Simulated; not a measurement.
# Se4SbP, a composed functional: a self-consistent calculation at fixed positions

Program: an electronic-structure code (development build), plane waves with its own PAW datasets. The cell is a known structure type with other elements put in, then strained and with its atoms displaced. It was generated, and needn't be a real material.

## Input

Lengths are in Å, energies in eV and positions fractional. Keys for the starting density, mixing and convergence are left out.

```yaml
crystal:
  lattice:
    - [0.024867, 5.909075, -0.021134]
    - [5.834866, 0.024867, -0.006159]
    - [2.934827, 2.983993, -4.844237]
  atoms:
    - { symbol: Se, position: [0.350098, 0.408239, 0.721671] }
    - { symbol: Se, position: [0.547751, 0.089304, 0.246618] }
    - { symbol: Se, position: [0.928555, 0.808604, 0.745837] }
    - { symbol: Se, position: [0.15942, 0.615573, 0.240309] }
    - { symbol: Sb, position: [0.01351, 0.001603, 0.981849] }
    - { symbol: P, position: [0.275225, 0.807604, 0.479037] }
kpoints:
  mp_grid: { grid: [4, 4, 4], shift: [0.0, 0.5, 0.5] }
magnetization:
  spin_polarized: false
scf:
  occupations: { method: methfessel_paxton, width: 0.0649 }
  lower_state_search: "off"
hamiltonian:
  pseudopotentials: { kind: paw }
  xc: { exchange: { rpw86: 0.82, rpbe: 0.18 }, correlation: lyp }
basis:
  ecutwfc: 420
```

## Result

- Free energy: -29275.9235 eV per cell, -4879.3206 eV per atom (its zero depends on the PAW datasets)
- Energy extrapolated to zero smearing: -29275.9236 eV per cell
- Valence electrons: 84
- k-points at the start of the run: 32
- Spin: not polarised

Electrons near each atom are the smooth valence density's integral over a sphere (radii in Å: Se 1.40, Sb 1.40, P 1.39). The spheres may overlap, only waves up to 11 Å⁻¹ are summed, and the values aren't ionic charges.

| Atom | Electrons |
|---|---|
| Se 1 | 15.19 |
| Se 2 | 15.75 |
| Se 3 | 15.48 |
| Se 4 | 14.97 |
| Sb 5 | 13.32 |
| P 6 | 6.58 |

Long-wave Fourier components of the smooth valence density, as its integral over the cell times exp(-iG·r), in electrons:

| h k l | d, Å | Re | Im |
|---|---|---|---|
| 1 0 1 | 5.057 | 10.7 | 15.0 |
| 1 0 0 | 5.025 | 9.89 | -17.0 |
| 0 1 1 | 4.999 | 8.97 | -8.30 |
| 0 1 0 | 4.990 | 7.77 | 10.1 |
| 0 0 1 | 4.830 | 6.73 | 0.64 |
| 1 1 1 | 4.169 | 5.13 | 5.73 |
| 1 -1 0 | 4.134 | 4.69 | -5.43 |
| 1 1 2 | 3.166 | 23.3 | -40.8 |
| 1 -1 1 | 3.146 | 11.9 | 41.0 |
| 1 1 0 | 3.146 | 4.92 | 40.2 |
| 1 -1 -1 | 3.135 | 4.14 | -41.9 |
| 2 0 1 | 2.954 | -23.6 | -4.49 |
| 0 2 1 | 2.917 | -27.5 | -12.5 |
| 1 0 2 | 2.836 | 5.68 | 10.1 |

This state isn't known to be the ground state.
